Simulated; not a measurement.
# Ba3P3Na3, r2SCAN: a self-consistent calculation at fixed positions

Program: an electronic-structure code (development build), plane waves with its own PAW datasets. The cell is strained, with displaced atoms. It was generated, and needn't be a real material.

## Input

Lengths are in Å, energies in eV and positions fractional. Keys for the starting density, mixing and convergence are left out.

```yaml
crystal:
  lattice:
    - [3.857793, 6.824174, -0.025174]
    - [-3.901445, 6.849376, 0.082181]
    - [-0.063223, 0.019383, 4.581495]
  atoms:
    - { symbol: Ba, position: [0.584381, 0.416891, 0.408413] }
    - { symbol: Ba, position: [0.405875, 0.029265, 0.502375] }
    - { symbol: Ba, position: [0.016514, 0.547783, 0.538488] }
    - { symbol: P, position: [0.252122, 0.352919, 0.025311] }
    - { symbol: P, position: [0.659238, 0.655647, 0.054245] }
    - { symbol: Na, position: [0.201706, 0.802019, 0.939442] }
    - { symbol: Na, position: [0.78785, 0.004615, 0.022702] }
    - { symbol: Na, position: [0.993984, 0.22916, 0.010767] }
    - { symbol: P, position: [0.032201, 0.97935, 0.391228] }
kpoints:
  mp_grid: { grid: [3, 3, 4], shift: [0.5, 0.0, 0.0] }
magnetization:
  spin_polarized: false
scf:
  occupations: { method: fermi_dirac, width: 0.0306 }
  lower_state_search: "off"
hamiltonian:
  pseudopotentials: { kind: paw }
  xc: r2scan
basis:
  ecutwfc: 500
```

## Result

- Free energy: -24642.6815 eV per cell, -2738.0757 eV per atom (its zero depends on the PAW datasets)
- Energy extrapolated to zero smearing: -24642.6815 eV per cell
- Valence electrons: 72
- k-points at the start of the run: 19
- Spin: not polarised

Electrons near each atom are the smooth valence density's integral over a sphere (radii in Å: Ba 1.40, P 1.39, Na 1.40). The spheres may overlap, only waves up to 11 Å⁻¹ are summed, and the values aren't ionic charges.

| Atom | Electrons |
|---|---|
| Ba 1 | 7.44 |
| Ba 2 | 7.40 |
| Ba 3 | 7.48 |
| P 4 | 4.59 |
| P 5 | 4.44 |
| Na 6 | 8.44 |
| Na 7 | 8.40 |
| Na 8 | 8.52 |
| P 9 | 4.51 |

Long-wave Fourier components of the smooth valence density, as the integral over the cell of the density times exp(-iG·r), in electrons:

| h k l | d, Å | Re | Im |
|---|---|---|---|
| 1 1 0 | 6.837 | 4.39 | -2.15 |
| 0 1 0 | 6.765 | 4.65 | -2.85 |
| 1 0 0 | 6.729 | 9.12 | -2.36 |
| 0 0 1 | 4.580 | 9.60 | -4.56 |
| 1 2 0 | 3.940 | 1.18 | 6.26 |
| 2 1 0 | 3.919 | -1.10 | 0.79 |
| 1 -1 0 | 3.878 | -1.45 | 1.90 |
| 0 1 1 | 3.843 | 3.98 | 0.27 |
| 1 0 -1 | 3.822 | 4.98 | -0.41 |
| 1 1 1 | 3.820 | 8.36 | -3.48 |
| 1 1 -1 | 3.791 | 9.65 | 1.69 |
| 1 0 1 | 3.752 | 15.1 | 3.89 |
| 0 1 -1 | 3.744 | 12.1 | 0.18 |
| 2 2 0 | 3.418 | 5.88 | -0.21 |

This state isn't known to be the ground state.
